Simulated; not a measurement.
# CoBr2O2H4, PBE: a self-consistent calculation at fixed positions

Program: an electronic-structure code (development build), plane waves with its own PAW datasets. The cell is a known structure type with other elements put in, at an estimated volume. It was generated, and needn't be a real material.

## Input

Lengths are in Å, energies in eV and positions fractional. Keys for the starting density, mixing and convergence are left out.

```yaml
crystal:
  lattice:
    - [3.779847, 4.441628, 0.0]
    - [3.779847, -4.441628, 0.0]
    - [0.488899, 0.0, -3.673881]
  atoms:
    - { symbol: Co, position: [0.0, 0.0, 0.0] }
    - { symbol: Br, position: [0.2373, 0.2373, 0.4418] }
    - { symbol: Br, position: [0.7627, 0.7627, 0.5582] }
    - { symbol: O, position: [0.2378, 0.7622, 0.0] }
    - { symbol: O, position: [0.7622, 0.2378, 0.0] }
    - { symbol: H, position: [0.376155, 0.759709, 0.818848] }
    - { symbol: H, position: [0.240291, 0.623845, 0.181152] }
    - { symbol: H, position: [0.623845, 0.240291, 0.181152] }
    - { symbol: H, position: [0.759709, 0.376155, 0.818848] }
kpoints:
  mp_grid: { grid: [3, 3, 5], shift: [0.5, 0.5, 0.0] }
magnetization:
  spin_polarized: false
scf:
  occupations: { method: fermi_dirac }
  lower_state_search: "off"
hamiltonian:
  pseudopotentials: { kind: paw }
  xc: pbe
basis:
  ecutwfc: 420
```

## Result

- Free energy: -11891.8832 eV per cell, -1321.3204 eV per atom (its zero depends on the PAW datasets)
- Energy extrapolated to zero smearing: -11891.7988 eV per cell
- Valence electrons: 47
- k-points at the start of the run: 16
- Spin: not polarised

Electrons near each atom are the smooth valence density's integral over a sphere (radii in Å: Co 1.39, Br 1.40, O 0.95, H 0.66). The spheres may overlap, only waves up to 11 Å⁻¹ are summed, and the values aren't ionic charges.

| Atom | Electrons |
|---|---|
| Co 1 | 16.31 |
| Br 2 | 6.09 |
| Br 3 | 6.09 |
| O 4 | 5.93 |
| O 5 | 5.93 |
| H 6 | 0.95 |
| H 7 | 0.95 |
| H 8 | 0.95 |
| H 9 | 0.95 |

Long-wave Fourier components of the smooth valence density, as its integral over the cell times exp(-iG·r), in electrons:

| h k l | d, Å | Re | Im |
|---|---|---|---|
| 0 1 0 | 5.728 | 16.1 | 0.00 |
| 1 0 0 | 5.728 | 16.1 | 0.00 |
| 1 -1 0 | 4.442 | 11.3 | 0.00 |
| 1 1 0 | 3.747 | 17.4 | 0.00 |
| 0 0 1 | 3.674 | 17.4 | 0.00 |
| 0 1 1 | 3.245 | 10.3 | 0.00 |
| 1 0 1 | 3.245 | 10.3 | 0.00 |
| 1 0 -1 | 2.960 | 14.7 | 0.00 |
| 0 1 -1 | 2.960 | 14.7 | 0.00 |
| 0 2 0 | 2.864 | -2.41 | 0.00 |
| 2 0 0 | 2.864 | -2.41 | 0.00 |
| 1 -1 1 | 2.831 | -1.79 | 0.00 |
| 1 -1 -1 | 2.831 | -1.79 | 0.00 |
| 1 1 1 | 2.816 | 26.6 | 0.00 |

This state isn't known to be the ground state.
